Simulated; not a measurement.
# Na2As4In2K4, a composed functional: a self-consistent calculation at fixed positions

Program: an electronic-structure code (development build), plane waves with its own PAW datasets. The cell is a slab in vacuum. It was generated, and needn't be a real material.

## Input

Lengths are in Å, energies in eV and positions fractional. Keys for the starting density, mixing and convergence are left out.

```yaml
crystal:
  lattice:
    - [6.587399, 0.0, 0.0]
    - [-3.423268, -8.199479, 0.0]
    - [0.0, 0.0, 16.353282]
  atoms:
    - { symbol: Na, position: [0.261671, 0.076112, 0.107992] }
    - { symbol: Na, position: [0.77285, 0.105981, 0.107686] }
    - { symbol: As, position: [0.761484, 0.54571, 0.33002] }
    - { symbol: As, position: [0.490657, 0.035691, 0.242832] }
    - { symbol: As, position: [0.915437, 0.818491, 0.038041] }
    - { symbol: As, position: [0.19397, 0.372229, 0.181165] }
    - { symbol: In, position: [0.897556, 0.26826, 0.284551] }
    - { symbol: In, position: [0.374291, 0.256658, 0.304829] }
    - { symbol: K, position: [0.940488, 0.89984, 0.24522] }
    - { symbol: K, position: [0.347812, 0.626771, 0.3292] }
    - { symbol: K, position: [0.744615, 0.475023, 0.126207] }
    - { symbol: K, position: [0.375074, 0.712397, 0.084269] }
kpoints:
  mp_grid: { grid: [3, 3, 1], shift: [0.0, 0.0, 0.0] }
magnetization:
  spin_polarized: false
scf:
  occupations: { method: gaussian, width: 0.0253 }
  lower_state_search: "off"
hamiltonian:
  pseudopotentials: { kind: paw }
  xc: { exchange: { pbe: 0.61, rpbe: 0.39 }, correlation: pbe }
basis:
  ecutwfc: 420
```

## Result

- Free energy: -39769.5202 eV per cell, -3314.1267 eV per atom (its zero depends on the PAW datasets)
- Energy extrapolated to zero smearing: -39769.5202 eV per cell
- Valence electrons: 140
- k-points at the start of the run: 5
- Spin: not polarised

Electrons near each atom are the smooth valence density's integral over a sphere (radii in Å: Na 1.40, As 1.40, In 1.40, K 1.40). The spheres may overlap, only waves up to 11 Å⁻¹ are summed, and the values aren't ionic charges.

| Atom | Electrons |
|---|---|
| Na 1 | 8.37 |
| Na 2 | 8.31 |
| As 3 | 13.84 |
| As 4 | 14.06 |
| As 5 | 13.82 |
| As 6 | 14.12 |
| In 7 | 11.47 |
| In 8 | 11.45 |
| K 9 | 7.87 |
| K 10 | 7.86 |
| K 11 | 7.86 |
| K 12 | 7.84 |

Long-wave Fourier components of the smooth valence density, as the integral over the cell of the density times exp(-iG·r), in electrons:

| h k l | d, Å | Re | Im |
|---|---|---|---|
| 0 0 1 | 16.353 | 30.6 | -107 |
| 0 1 0 | 8.200 | -0.38 | -11.9 |
| 0 0 2 | 8.177 | -43.3 | -19.4 |
| 0 1 1 | 7.330 | -5.13 | 12.6 |
| 0 1 -1 | 7.330 | 37.0 | 5.42 |
| 1 -1 0 | 6.146 | 7.99 | -8.19 |
| 1 0 0 | 6.079 | 2.83 | 4.52 |
| 0 1 2 | 5.790 | 4.36 | 13.5 |
| 0 1 -2 | 5.790 | 6.62 | 48.4 |
| 1 -1 1 | 5.753 | 3.48 | 0.37 |
| 1 -1 -1 | 5.753 | 9.64 | 1.74 |
| 1 0 1 | 5.698 | 11.2 | 3.14 |
| 1 0 -1 | 5.698 | 10.8 | -4.05 |
| 0 0 3 | 5.451 | 18.1 | 4.18 |

This state isn't known to be the ground state.
